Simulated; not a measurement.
# CrTe, r2SCAN +U: a self-consistent calculation at fixed positions

Program: an electronic-structure code (development build), plane waves with its own PAW datasets. The cell is a known structure type with other elements put in, at an estimated volume. It was generated, and needn't be a real material.

## Input

Lengths are in Å, energies in eV and positions fractional. Keys for the starting density, mixing and convergence are left out.

```yaml
crystal:
  lattice:
    - [0.0, 2.9222822, 2.9222822]
    - [2.9222822, 0.0, 2.9222822]
    - [2.9222822, 2.9222822, 0.0]
  atoms:
    - { symbol: Cr, position: [0.0, 0.0, 0.0], spin: 4.0 }
    - { symbol: Te, position: [0.5, 0.5, 0.5] }
kpoints:
  mp_grid: { grid: [5, 5, 5], shift: [0.0, 0.0, 0.0] }
magnetization:
  spin_polarized: true
scf:
  occupations: { method: fermi_dirac, width: 0.0364 }
hamiltonian:
  pseudopotentials: { kind: paw }
  xc: r2scan
  hubbard:
    projectors: all-electron-ortho-atomic
    sites: [{ species: Cr, l: d, u_eff: 6.56 }]
basis:
  ecutwfc: 500
```

## Result

- Free energy: -10376.3900 eV per cell, -5188.1950 eV per atom (its zero depends on the PAW datasets)
- Energy extrapolated to zero smearing: -10376.3875 eV per cell
- Valence electrons: 30
- k-points at the start of the run: 10
- Spin: collinear
- Total spin moment of the cell: about 4.0 μB

Electrons near each atom are the smooth valence density's integral over a sphere (radii in Å: Cr 1.40, Te 1.40). The spheres may overlap, only waves up to 11 Å⁻¹ are summed, and the values aren't ionic charges. The spin moments are the program's own, from other spheres that don't overlap.

| Atom | Electrons | Spin moment, μB |
|---|---|---|
| Cr 1 | 12.95 | 4.26 |
| Te 2 | 14.17 | -0.47 |

Eigenvalues of the Hubbard occupation matrices (spin up; spin down):

- Cr 1 3d: 0.89 0.89 0.99 0.99 0.99; 0.01 0.01 0.01 0.06 0.06

Long-wave Fourier components of the smooth valence density, as the integral over the cell of the density times exp(-iG·r), in electrons:

| h k l | d, Å | Re | Im |
|---|---|---|---|
| 0 0 1 | 3.374 | -0.23 | 0.00 |
| 0 1 0 | 3.374 | -0.23 | 0.00 |
| 1 0 0 | 3.374 | -0.23 | 0.00 |
| 1 1 1 | 3.374 | -0.23 | 0.00 |
| 0 1 1 | 2.922 | 18.4 | 0.00 |
| 1 0 1 | 2.922 | 18.4 | 0.00 |
| 1 1 0 | 2.922 | 18.4 | 0.00 |
| 1 2 1 | 2.066 | 13.2 | 0.00 |
| 2 1 1 | 2.066 | 13.2 | 0.00 |
| 0 1 -1 | 2.066 | 13.2 | 0.00 |
| 1 0 -1 | 2.066 | 13.2 | 0.00 |
| 1 1 2 | 2.066 | 13.2 | 0.00 |
| 1 -1 0 | 2.066 | 13.2 | 0.00 |
| 0 1 2 | 1.762 | 0.89 | 0.00 |

This state isn't known to be the ground state.
